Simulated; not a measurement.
# Si2SrPd2, a composed functional: a self-consistent calculation at fixed positions

Program: an electronic-structure code (development build), plane waves with its own PAW datasets. The cell is strained, with displaced atoms. It was generated, and needn't be a real material.

## Input

Lengths are in Å, energies in eV and positions fractional. Keys for the starting density, mixing and convergence are left out.

```yaml
crystal:
  lattice:
    - [-0.001989, 4.333704, -0.014786]
    - [4.374869, -0.001989, -0.002777]
    - [2.189621, 2.182798, -4.965465]
  atoms:
    - { symbol: Si, position: [0.347648, 0.35262, 0.259794] }
    - { symbol: Si, position: [0.599333, 0.607487, 0.757505] }
    - { symbol: Sr, position: [0.016714, 0.039548, 0.976749] }
    - { symbol: Pd, position: [0.74707, 0.241277, 0.509397] }
    - { symbol: Pd, position: [0.258876, 0.760554, 0.49282] }
kpoints:
  mp_grid: { grid: [5, 5, 4], shift: [0.0, 0.5, 0.0] }
magnetization:
  spin_polarized: false
scf:
  occupations: { method: fermi_dirac }
  lower_state_search: "off"
hamiltonian:
  pseudopotentials: { kind: paw }
  xc: { exchange: rpbe, correlation: none }
basis:
  ecutwfc: 420
```

## Result

- Free energy: -18577.1735 eV per cell, -3715.4347 eV per atom (its zero depends on the PAW datasets)
- Energy extrapolated to zero smearing: -18577.1281 eV per cell
- Valence electrons: 54
- k-points at the start of the run: 51
- Spin: not polarised

Electrons near each atom are the smooth valence density's integral over a sphere (radii in Å: Si 1.40, Sr 1.40, Pd 1.40). The spheres may overlap, only waves up to 11 Å⁻¹ are summed, and the values aren't ionic charges.

| Atom | Electrons |
|---|---|
| Si 1 | 3.56 |
| Si 2 | 3.51 |
| Sr 3 | 8.11 |
| Pd 4 | 17.46 |
| Pd 5 | 17.46 |

Long-wave Fourier components of the smooth valence density, as its integral over the cell times exp(-iG·r), in electrons:

| h k l | d, Å | Re | Im |
|---|---|---|---|
| 0 0 1 | 4.957 | -23.3 | 1.26 |
| 0 1 1 | 4.004 | 3.07 | -0.84 |
| 0 1 0 | 4.000 | 4.93 | -1.88 |
| 1 0 1 | 3.981 | 2.94 | -0.05 |
| 1 0 0 | 3.961 | 2.33 | -1.08 |
| 1 -1 0 | 3.080 | -16.8 | 1.09 |
| 1 1 1 | 3.077 | -16.9 | 0.36 |
| 0 1 2 | 2.638 | 3.93 | 0.20 |
| 1 0 2 | 2.636 | 6.17 | 0.73 |
| 0 1 -1 | 2.635 | 2.19 | -1.32 |
| 1 1 2 | 2.621 | 24.5 | -1.05 |
| 1 -1 1 | 2.621 | 24.3 | 0.68 |
| 1 0 -1 | 2.619 | 6.46 | -0.77 |
| 1 -1 -1 | 2.612 | 24.4 | -0.13 |

This state isn't known to be the ground state.
